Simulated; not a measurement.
# I2H2Cl2, PBEsol: a self-consistent calculation at fixed positions

Program: an electronic-structure code (development build), plane waves with its own PAW datasets. The cell is a known structure type with other elements put in, at an estimated volume. It was generated, and needn't be a real material.

## Input

Lengths are in Å, energies in eV and positions fractional. Keys for the starting density, mixing and convergence are left out.

```yaml
crystal:
  lattice:
    - [4.054307, 0.0, 0.0]
    - [0.0, 3.513732, 0.0]
    - [0.0, 0.0, 8.058745]
  atoms:
    - { symbol: I, position: [0.0, 0.5, 0.121] }
    - { symbol: I, position: [0.5, 0.0, 0.879] }
    - { symbol: H, position: [0.0, 0.0, 0.97] }
    - { symbol: H, position: [0.5, 0.5, 0.03] }
    - { symbol: Cl, position: [0.0, 0.0, 0.345] }
    - { symbol: Cl, position: [0.5, 0.5, 0.655] }
kpoints:
  mp_grid: { grid: [5, 5, 3], shift: [0.5, 0.0, 0.5] }
magnetization:
  spin_polarized: false
scf:
  occupations: { method: fermi_dirac, width: 0.134 }
  lower_state_search: "off"
hamiltonian:
  pseudopotentials: { kind: paw }
  xc: pbesol
basis:
  ecutwfc: 420
```

## Result

- Free energy: -17012.6572 eV per cell, -2835.4429 eV per atom (its zero depends on the PAW datasets)
- Energy extrapolated to zero smearing: -17012.5599 eV per cell
- Valence electrons: 50
- k-points at the start of the run: 18
- Spin: not polarised

Electrons near each atom are the smooth valence density's integral over a sphere (radii in Å: I 1.40, H 0.66, Cl 1.28). The spheres may overlap, only waves up to 11 Å⁻¹ are summed, and the values aren't ionic charges.

| Atom | Electrons |
|---|---|
| I 1 | 15.16 |
| I 2 | 15.16 |
| H 3 | 0.57 |
| H 4 | 0.57 |
| Cl 5 | 6.21 |
| Cl 6 | 6.21 |

Long-wave Fourier components of the smooth valence density, as its integral over the cell times exp(-iG·r), in electrons:

| h k l | d, Å | Re | Im |
|---|---|---|---|
| 0 0 1 | 8.059 | 17.1 | 0.00 |
| 0 0 2 | 4.029 | -0.73 | 0.00 |
| 1 0 1 | 3.622 | 0.00 | -22.7 |
| 1 0 -1 | 3.622 | 0.00 | 22.7 |
| 0 1 1 | 3.221 | 0.00 | 8.54 |
| 0 1 -1 | 3.221 | 0.00 | -8.54 |
| 1 0 2 | 2.858 | 0.00 | -12.9 |
| 1 0 -2 | 2.858 | 0.00 | 12.9 |
| 0 0 3 | 2.686 | -5.12 | 0.00 |
| 1 1 0 | 2.655 | -11.1 | 0.00 |
| 1 -1 0 | 2.655 | -11.1 | 0.00 |
| 0 1 2 | 2.648 | 0.00 | 23.7 |
| 0 1 -2 | 2.648 | 0.00 | -23.7 |
| 1 1 1 | 2.522 | -14.2 | 0.00 |

This state isn't known to be the ground state.
